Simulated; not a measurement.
# F6CuNi, a composed functional: a self-consistent calculation at fixed positions

Program: an electronic-structure code (development build), plane waves with its own PAW datasets. The cell is a known structure type with other elements put in, at an estimated volume. It was generated, and needn't be a real material.

## Input

Lengths are in Å, energies in eV and positions fractional. Keys for the starting density, mixing and convergence are left out.

```yaml
crystal:
  lattice:
    - [0.0, 3.93952135, 3.93952135]
    - [3.93952135, 0.0, 3.93952135]
    - [3.93952135, 3.93952135, 0.0]
  atoms:
    - { symbol: F, position: [0.24575, 0.75425, 0.24575] }
    - { symbol: F, position: [0.24575, 0.75425, 0.75425] }
    - { symbol: F, position: [0.75425, 0.24575, 0.75425] }
    - { symbol: F, position: [0.75425, 0.24575, 0.24575] }
    - { symbol: F, position: [0.24575, 0.24575, 0.75425] }
    - { symbol: F, position: [0.75425, 0.75425, 0.24575] }
    - { symbol: Cu, position: [0.0, 0.0, 0.0] }
    - { symbol: Ni, position: [0.5, 0.5, 0.5] }
kpoints:
  mp_grid: { grid: [4, 4, 4], shift: [0.0, 0.0, 0.0] }
magnetization:
  spin_polarized: false
scf:
  occupations: { method: methfessel_paxton, width: 0.0165 }
  lower_state_search: "off"
hamiltonian:
  pseudopotentials: { kind: paw }
  xc: { exchange: rpw86, correlation: lda }
basis:
  ecutwfc: 420
```

## Result

- Free energy: -17525.9285 eV per cell, -2190.7411 eV per atom (its zero depends on the PAW datasets)
- Energy extrapolated to zero smearing: -17525.9280 eV per cell
- Valence electrons: 79
- k-points at the start of the run: 8
- Spin: not polarised

Electrons near each atom are the smooth valence density's integral over a sphere (radii in Å: F 0.96, Cu 1.40, Ni 1.38). The spheres may overlap, only waves up to 11 Å⁻¹ are summed, and the values aren't ionic charges.

| Atom | Electrons |
|---|---|
| F 1 | 6.63 |
| F 2 | 6.63 |
| F 3 | 6.63 |
| F 4 | 6.63 |
| F 5 | 6.63 |
| F 6 | 6.63 |
| Cu 7 | 18.97 |
| Ni 8 | 17.37 |

Long-wave Fourier components of the smooth valence density, as its integral over the cell times exp(-iG·r), in electrons:

| h k l | d, Å | Re | Im |
|---|---|---|---|
| 0 0 1 | 4.549 | 2.01 | 0.00 |
| 0 1 0 | 4.549 | 2.01 | 0.00 |
| 1 0 0 | 4.549 | 2.01 | 0.00 |
| 1 1 1 | 4.549 | 2.01 | 0.00 |
| 0 1 1 | 3.939 | 42.4 | 0.00 |
| 1 0 1 | 3.939 | 42.4 | 0.00 |
| 1 1 0 | 3.939 | 42.4 | 0.00 |
| 1 2 1 | 2.786 | 16.1 | 0.00 |
| 2 1 1 | 2.786 | 16.1 | 0.00 |
| 0 1 -1 | 2.786 | 16.1 | 0.00 |
| 1 0 -1 | 2.786 | 16.1 | 0.00 |
| 1 1 2 | 2.786 | 16.1 | 0.00 |
| 1 -1 0 | 2.786 | 16.1 | 0.00 |
| 0 1 2 | 2.376 | 0.67 | 0.00 |

This state isn't known to be the ground state.
